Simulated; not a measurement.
# B2Cd4N6, a composed functional: a self-consistent calculation at fixed positions

Program: an electronic-structure code (development build), plane waves with its own PAW datasets. The cell is a known structure type with other elements put in, then strained and with its atoms displaced. It was generated, and needn't be a real material.

## Input

Lengths are in Å, energies in eV and positions fractional. Keys for the starting density, mixing and convergence are left out.

```yaml
crystal:
  lattice:
    - [4.858112, 2.811515, -0.0031]
    - [4.87446, -2.839826, -0.017158]
    - [0.009845, -0.011832, -4.738718]
  atoms:
    - { symbol: B, position: [0.366905, 0.644149, 0.013717] }
    - { symbol: B, position: [0.632932, 0.373553, 0.516268] }
    - { symbol: Cd, position: [0.970714, 0.363011, 0.053988] }
    - { symbol: Cd, position: [0.026412, 0.624189, 0.590118] }
    - { symbol: Cd, position: [0.672397, 0.03079, 0.037599] }
    - { symbol: Cd, position: [0.37293, 0.993117, 0.527754] }
    - { symbol: "N", position: [0.327302, 0.647861, 0.617908] }
    - { symbol: "N", position: [0.701192, 0.323027, 0.111035] }
    - { symbol: "N", position: [0.904326, 0.408463, 0.587493] }
    - { symbol: "N", position: [0.070796, 0.619176, 0.10173] }
    - { symbol: "N", position: [0.608331, 0.091365, 0.604066] }
    - { symbol: "N", position: [0.409033, 0.912759, 0.073255] }
kpoints:
  mp_grid: { grid: [4, 4, 4], shift: [0.5, 0.0, 0.5] }
magnetization:
  spin_polarized: false
scf:
  occupations: { method: gaussian, width: 0.1018 }
  lower_state_search: "off"
hamiltonian:
  pseudopotentials: { kind: paw }
  xc: { exchange: slater, correlation: lda }
basis:
  ecutwfc: 420
```

## Result

- Free energy: -34996.4685 eV per cell, -2916.3724 eV per atom (its zero depends on the PAW datasets)
- Energy extrapolated to zero smearing: -34996.4505 eV per cell
- Valence electrons: 116
- k-points at the start of the run: 32
- Spin: not polarised

Electrons near each atom are the smooth valence density's integral over a sphere (radii in Å: B 1.15, Cd 1.40, N 1.02). The spheres may overlap, only waves up to 11 Å⁻¹ are summed, and the values aren't ionic charges.

| Atom | Electrons |
|---|---|
| B 1 | 2.80 |
| B 2 | 3.04 |
| Cd 3 | 20.25 |
| Cd 4 | 20.30 |
| Cd 5 | 19.87 |
| Cd 6 | 19.69 |
| N 7 | 5.09 |
| N 8 | 5.45 |
| N 9 | 5.23 |
| N 10 | 4.94 |
| N 11 | 5.15 |
| N 12 | 4.90 |

Long-wave Fourier components of the smooth valence density, as its integral over the cell times exp(-iG·r), in electrons:

| h k l | d, Å | Re | Im |
|---|---|---|---|
| 0 1 0 | 4.899 | 3.73 | -3.20 |
| 1 0 0 | 4.875 | 7.84 | 4.38 |
| 1 1 0 | 4.866 | -28.1 | 2.67 |
| 0 0 1 | 4.739 | 1.77 | 2.95 |
| 0 1 1 | 3.417 | -8.45 | -20.9 |
| 1 1 1 | 3.402 | -0.48 | -1.17 |
| 1 0 -1 | 3.402 | -2.15 | 21.9 |
| 0 1 -1 | 3.395 | 9.80 | -14.5 |
| 1 0 1 | 3.394 | 11.5 | 24.8 |
| 1 1 -1 | 3.388 | 11.2 | 3.97 |
| 1 -1 0 | 2.826 | -54.7 | 1.69 |
| 1 2 0 | 2.821 | -21.8 | 2.16 |
| 2 1 0 | 2.807 | -23.6 | 3.64 |
| 0 2 0 | 2.450 | 21.4 | -4.15 |

This state isn't known to be the ground state.
